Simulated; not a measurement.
# C4Zn2N4, PBE: a self-consistent calculation at fixed positions

Program: an electronic-structure code (development build), plane waves with its own PAW datasets. The cell is strained, with displaced atoms. It was generated, and needn't be a real material.

## Input

Lengths are in Å, energies in eV and positions fractional. Keys for the starting density, mixing and convergence are left out.

```yaml
crystal:
  lattice:
    - [5.968493, 0.001, 0.001061]
    - [0.001, 5.96905, 0.001751]
    - [0.001061, 0.001751, 5.968599]
  atoms:
    - { symbol: C, position: [0.184574, 0.193323, 0.176803] }
    - { symbol: C, position: [0.183223, 0.804592, 0.826499] }
    - { symbol: C, position: [0.805908, 0.811667, 0.185465] }
    - { symbol: C, position: [0.80863, 0.188946, 0.814934] }
    - { symbol: Zn, position: [0.007753, 0.99132, 0.008159] }
    - { symbol: Zn, position: [0.493177, 0.490125, 0.50236] }
    - { symbol: "N", position: [0.30765, 0.298685, 0.308399] }
    - { symbol: "N", position: [0.300587, 0.70644, 0.684153] }
    - { symbol: "N", position: [0.690051, 0.703282, 0.308906] }
    - { symbol: "N", position: [0.70526, 0.300693, 0.697037] }
kpoints:
  mp_grid: { grid: [3, 3, 3], shift: [0.0, 0.0, 0.0] }
magnetization:
  spin_polarized: false
scf:
  occupations: { method: fermi_dirac, width: 0.0267 }
  lower_state_search: "off"
hamiltonian:
  pseudopotentials: { kind: paw }
  xc: pbe
basis:
  ecutwfc: 420
```

## Result

- Free energy: -9174.6770 eV per cell, -917.4677 eV per atom (its zero depends on the PAW datasets)
- Energy extrapolated to zero smearing: -9174.6770 eV per cell
- Valence electrons: 60
- k-points at the start of the run: 14
- Spin: not polarised

Electrons near each atom are the smooth valence density's integral over a sphere (radii in Å: C 1.06, Zn 1.40, N 1.02). The spheres may overlap, only waves up to 11 Å⁻¹ are summed, and the values aren't ionic charges.

| Atom | Electrons |
|---|---|
| C 1 | 4.29 |
| C 2 | 4.31 |
| C 3 | 4.46 |
| C 4 | 4.61 |
| Zn 5 | 12.24 |
| Zn 6 | 11.45 |
| N 7 | 5.14 |
| N 8 | 5.12 |
| N 9 | 5.22 |
| N 10 | 5.36 |

Long-wave Fourier components of the smooth valence density, as the integral over the cell of the density times exp(-iG·r), in electrons:

| h k l | d, Å | Re | Im |
|---|---|---|---|
| 0 1 0 | 5.969 | -0.27 | 0.03 |
| 0 0 1 | 5.969 | -0.68 | -0.44 |
| 1 0 0 | 5.968 | -0.67 | -0.75 |
| 0 1 1 | 4.222 | 23.1 | 0.18 |
| 1 1 0 | 4.221 | 22.7 | 0.93 |
| 1 0 1 | 4.221 | 23.0 | -0.09 |
| 1 -1 0 | 4.220 | 22.3 | -0.84 |
| 1 0 -1 | 4.220 | 23.5 | 0.04 |
| 0 1 -1 | 4.219 | 22.6 | 1.49 |
| 1 1 1 | 3.447 | 0.29 | 19.2 |
| 1 -1 -1 | 3.446 | -0.08 | 20.0 |
| 1 -1 1 | 3.445 | 0.51 | -21.9 |
| 1 1 -1 | 3.445 | 0.17 | -20.7 |
| 0 2 0 | 2.985 | -0.87 | 2.22 |

This state isn't known to be the ground state.
